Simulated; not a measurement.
# Rb2Pa2F12, PBE: a self-consistent calculation at fixed positions

Program: an electronic-structure code (development build), plane waves with its own PAW datasets. The cell is strained, with displaced atoms. It was generated, and needn't be a real material.

## Input

Lengths are in Å, energies in eV and positions fractional. Keys for the starting density, mixing and convergence are left out.

```yaml
crystal:
  lattice:
    - [4.003433, 6.008882, 0.014333]
    - [3.998631, -6.005668, -0.008733]
    - [-0.004078, -0.011242, -5.866008]
  atoms:
    - { symbol: Rb, position: [0.262569, 0.732573, 0.565261] }
    - { symbol: Rb, position: [0.746336, 0.242618, 0.441346] }
    - { symbol: Pa, position: [0.506526, 0.997284, 0.992822] }
    - { symbol: Pa, position: [3.0e-05, 0.517325, 0.995577] }
    - { symbol: F, position: [0.438377, 0.568679, 0.832031] }
    - { symbol: F, position: [0.065061, 0.93157, 0.848632] }
    - { symbol: F, position: [0.566344, 0.448916, 0.147467] }
    - { symbol: F, position: [0.958523, 0.076959, 0.161786] }
    - { symbol: F, position: [0.670812, 0.925932, 0.754665] }
    - { symbol: F, position: [0.821211, 0.569437, 0.762057] }
    - { symbol: F, position: [0.916374, 0.692341, 0.248417] }
    - { symbol: F, position: [0.571539, 0.813128, 0.244071] }
    - { symbol: F, position: [0.321975, 0.079726, 0.238889] }
    - { symbol: F, position: [0.191149, 0.437309, 0.213034] }
    - { symbol: F, position: [0.066092, 0.313696, 0.733809] }
    - { symbol: F, position: [0.426882, 0.175407, 0.758302] }
kpoints:
  mp_grid: { grid: [3, 3, 3], shift: [0.0, 0.0, 0.5] }
magnetization:
  spin_polarized: false
scf:
  occupations: { method: gaussian, width: 0.1624 }
  lower_state_search: "off"
hamiltonian:
  pseudopotentials: { kind: paw }
  xc: pbe
basis:
  ecutwfc: 420
```

## Result

- Free energy: -43537.8506 eV per cell, -2721.1157 eV per atom (its zero depends on the PAW datasets)
- Energy extrapolated to zero smearing: -43537.8357 eV per cell
- Valence electrons: 128
- k-points at the start of the run: 14
- Spin: not polarised

Electrons near each atom are the smooth valence density's integral over a sphere (radii in Å: Rb 1.40, Pa 1.40, F 0.96). The spheres may overlap, only waves up to 11 Å⁻¹ are summed, and the values aren't ionic charges.

| Atom | Electrons |
|---|---|
| Rb 1 | 7.52 |
| Rb 2 | 7.50 |
| Pa 3 | 9.84 |
| Pa 4 | 9.80 |
| F 5 | 6.56 |
| F 6 | 6.54 |
| F 7 | 6.53 |
| F 8 | 6.53 |
| F 9 | 6.70 |
| F 10 | 6.70 |
| F 11 | 6.63 |
| F 12 | 6.65 |
| F 13 | 6.62 |
| F 14 | 6.65 |
| F 15 | 6.62 |
| F 16 | 6.66 |

Long-wave Fourier components of the smooth valence density, as the integral over the cell of the density times exp(-iG·r), in electrons:

| h k l | d, Å | Re | Im |
|---|---|---|---|
| 1 0 0 | 6.662 | -1.31 | -0.17 |
| 0 1 0 | 6.658 | -0.58 | 1.87 |
| 1 -1 0 | 6.007 | -11.5 | 1.03 |
| 0 0 1 | 5.866 | 23.0 | 1.26 |
| 1 0 -1 | 4.410 | -0.79 | -0.34 |
| 0 1 1 | 4.403 | -1.50 | 0.98 |
| 0 1 -1 | 4.399 | 0.42 | 1.54 |
| 1 0 1 | 4.396 | 1.16 | -1.57 |
| 1 -1 -1 | 4.205 | 6.62 | 0.93 |
| 1 -1 1 | 4.189 | 5.63 | -5.53 |
| 1 1 0 | 4.001 | -15.7 | -0.89 |
| 2 -1 0 | 3.583 | 3.04 | -2.45 |
| 1 -2 0 | 3.580 | 0.18 | -0.48 |
| 2 0 0 | 3.331 | 18.2 | -0.41 |

This state isn't known to be the ground state.
